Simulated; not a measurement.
# In2Si2O7, PBE with spin-orbit coupling: a self-consistent calculation at fixed positions

Program: an electronic-structure code (development build), plane waves with its own PAW datasets. The cell is strained, with displaced atoms. It was generated, and needn't be a real material.

## Input

Lengths are in Å, energies in eV and positions fractional. Keys for the starting density, mixing and convergence are left out.

```yaml
crystal:
  lattice:
    - [3.351775, 4.339037, 0.015982]
    - [3.328684, -4.321254, 0.024331]
    - [1.034793, 0.007281, -4.575344]
  atoms:
    - { symbol: In, position: [0.303746, 0.684465, 0.002638] }
    - { symbol: In, position: [0.689632, 0.314271, 0.996258] }
    - { symbol: Si, position: [0.196776, 0.21645, 0.596254] }
    - { symbol: Si, position: [0.778318, 0.778744, 0.404567] }
    - { symbol: O, position: [0.012797, 0.99544, 0.493754] }
    - { symbol: O, position: [0.385624, 0.384738, 0.2964] }
    - { symbol: O, position: [0.603438, 0.61017, 0.722388] }
    - { symbol: O, position: [0.388575, 0.092726, 0.769533] }
    - { symbol: O, position: [0.920977, 0.614275, 0.209619] }
    - { symbol: O, position: [0.62709, 0.930901, 0.221319] }
    - { symbol: O, position: [0.075735, 0.378615, 0.773517] }
kpoints:
  mp_grid: { grid: [4, 4, 4], shift: [0.0, 0.0, 0.0] }
magnetization:
  noncollinear: true
  spin_orbit: true
scf:
  occupations: { method: fermi_dirac }
hamiltonian:
  pseudopotentials: { kind: paw_fr }
  xc: pbe
total_charge: 1
basis:
  ecutwfc: 420
```

## Result

- Free energy: -16455.7812 eV per cell, -1495.9801 eV per atom (its zero depends on the PAW datasets)
- Energy extrapolated to zero smearing: -16455.6663 eV per cell
- Valence electrons: 75
- k-points at the start of the run: 36
- Spin: spinor wavefunctions, with every site's spin moment under 0.01 μB

Electrons near each atom are the smooth valence density's integral over a sphere (radii in Å: In 1.40, Si 1.40, O 0.95). The spheres may overlap, only waves up to 11 Å⁻¹ are summed, and the values aren't ionic charges.

| Atom | Electrons |
|---|---|
| In 1 | 11.40 |
| In 2 | 11.48 |
| Si 3 | 8.18 |
| Si 4 | 7.13 |
| O 5 | 5.98 |
| O 6 | 5.78 |
| O 7 | 5.79 |
| O 8 | 5.74 |
| O 9 | 5.81 |
| O 10 | 5.81 |
| O 11 | 5.89 |

Long-wave Fourier components of the smooth valence density, as its integral over the cell times exp(-iG·r), in electrons:

| h k l | d, Å | Re | Im |
|---|---|---|---|
| 1 0 0 | 5.223 | -7.39 | -0.31 |
| 0 1 0 | 5.199 | -8.63 | -0.92 |
| 0 0 1 | 4.582 | 12.1 | 0.18 |
| 1 -1 0 | 4.330 | -0.87 | -0.39 |
| 1 0 1 | 3.784 | -2.83 | 0.60 |
| 0 1 1 | 3.770 | -3.74 | -0.08 |
| 1 1 0 | 3.262 | 1.92 | 0.86 |
| 1 0 -1 | 3.182 | -14.0 | 1.73 |
| 0 1 -1 | 3.180 | -16.0 | 1.23 |
| 1 -1 1 | 3.150 | -20.6 | 0.17 |
| 1 -1 -1 | 3.144 | -20.7 | -0.24 |
| 1 1 1 | 2.977 | 21.6 | 0.53 |
| 2 -1 0 | 2.645 | 7.80 | -0.55 |
| 1 -2 0 | 2.635 | 8.94 | -0.12 |

A later search on this cell and these settings reached a state 1.3 meV per atom lower, so the state above isn't the ground state.
